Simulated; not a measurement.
# Pb4Tb2K2Cu2O4, PBE: a self-consistent calculation at fixed positions

Program: an electronic-structure code (development build), plane waves with its own PAW datasets. The cell is a stack of two films. It was generated, and needn't be a real material.

## Input

Lengths are in Å, energies in eV and positions fractional. Keys for the starting density, mixing and convergence are left out.

```yaml
crystal:
  lattice:
    - [4.574864, -0.033863, -0.033192]
    - [2.34902, -8.339728, 0.005426]
    - [-0.067715, -0.024702, 9.234846]
  atoms:
    - { symbol: Pb, position: [0.734971, 0.580055, 0.378288] }
    - { symbol: Pb, position: [0.596877, 0.88259, 0.12605] }
    - { symbol: Tb, position: [0.045648, 0.925172, 0.381264] }
    - { symbol: Tb, position: [0.289403, 0.516145, 0.127182] }
    - { symbol: Pb, position: [0.434316, 0.210202, 0.383014] }
    - { symbol: Pb, position: [0.927468, 0.22974, 0.123524] }
    - { symbol: K, position: [0.501351, 0.045723, 0.841457] }
    - { symbol: K, position: [0.832645, 0.389445, 0.695081] }
    - { symbol: Cu, position: [0.101573, 0.817274, 0.670294] }
    - { symbol: Cu, position: [0.199617, 0.585234, 0.868638] }
    - { symbol: O, position: [0.347241, 0.369399, 0.882963] }
    - { symbol: O, position: [0.116054, 0.827871, 0.855153] }
    - { symbol: O, position: [0.000232, 0.060075, 0.651498] }
    - { symbol: O, position: [0.216876, 0.598049, 0.667819] }
kpoints:
  mp_grid: { grid: [4, 2, 2], shift: [0.0, 0.0, 0.5] }
magnetization:
  spin_polarized: false
scf:
  occupations: { method: fermi_dirac }
  lower_state_search: "off"
hamiltonian:
  pseudopotentials: { kind: paw }
  xc: pbe
basis:
  ecutwfc: 420
```

## Result

- Free energy: -86095.1549 eV per cell, -6149.6539 eV per atom (its zero depends on the PAW datasets)
- Energy extrapolated to zero smearing: -86094.2351 eV per cell
- Valence electrons: 174
- k-points at the start of the run: 8
- Spin: not polarised

Electrons near each atom are the smooth valence density's integral over a sphere (radii in Å: Pb 1.40, Tb 1.40, K 1.40, Cu 1.40, O 0.95). The spheres may overlap, only waves up to 11 Å⁻¹ are summed, and the values aren't ionic charges.

| Atom | Electrons |
|---|---|
| Pb 1 | 11.97 |
| Pb 2 | 11.99 |
| Tb 3 | 16.81 |
| Tb 4 | 16.89 |
| Pb 5 | 11.99 |
| Pb 6 | 11.99 |
| K 7 | 7.88 |
| K 8 | 7.87 |
| Cu 9 | 19.53 |
| Cu 10 | 19.35 |
| O 11 | 5.54 |
| O 12 | 5.60 |
| O 13 | 5.45 |
| O 14 | 5.58 |

Long-wave Fourier components of the smooth valence density, as its integral over the cell times exp(-iG·r), in electrons:

| h k l | d, Å | Re | Im |
|---|---|---|---|
| 0 0 1 | 9.234 | 5.72 | 2.27 |
| 0 1 0 | 8.322 | -5.97 | 19.8 |
| 0 1 1 | 6.199 | -36.2 | -8.90 |
| 0 1 -1 | 6.165 | -2.85 | 0.40 |
| 0 0 2 | 4.617 | -21.5 | 5.20 |
| 1 1 0 | 4.427 | 28.4 | 34.9 |
| 1 0 0 | 4.394 | 23.4 | -34.9 |
| 0 2 0 | 4.161 | 16.4 | 4.65 |
| 0 1 2 | 4.047 | -0.42 | -8.57 |
| 0 1 -2 | 4.028 | -0.46 | -6.60 |
| 1 1 -1 | 4.012 | 5.67 | -1.52 |
| 1 0 -1 | 3.992 | -38.0 | -32.4 |
| 1 1 1 | 3.973 | -30.0 | 31.6 |
| 1 0 1 | 3.944 | 7.82 | 4.18 |

This state isn't known to be the ground state.
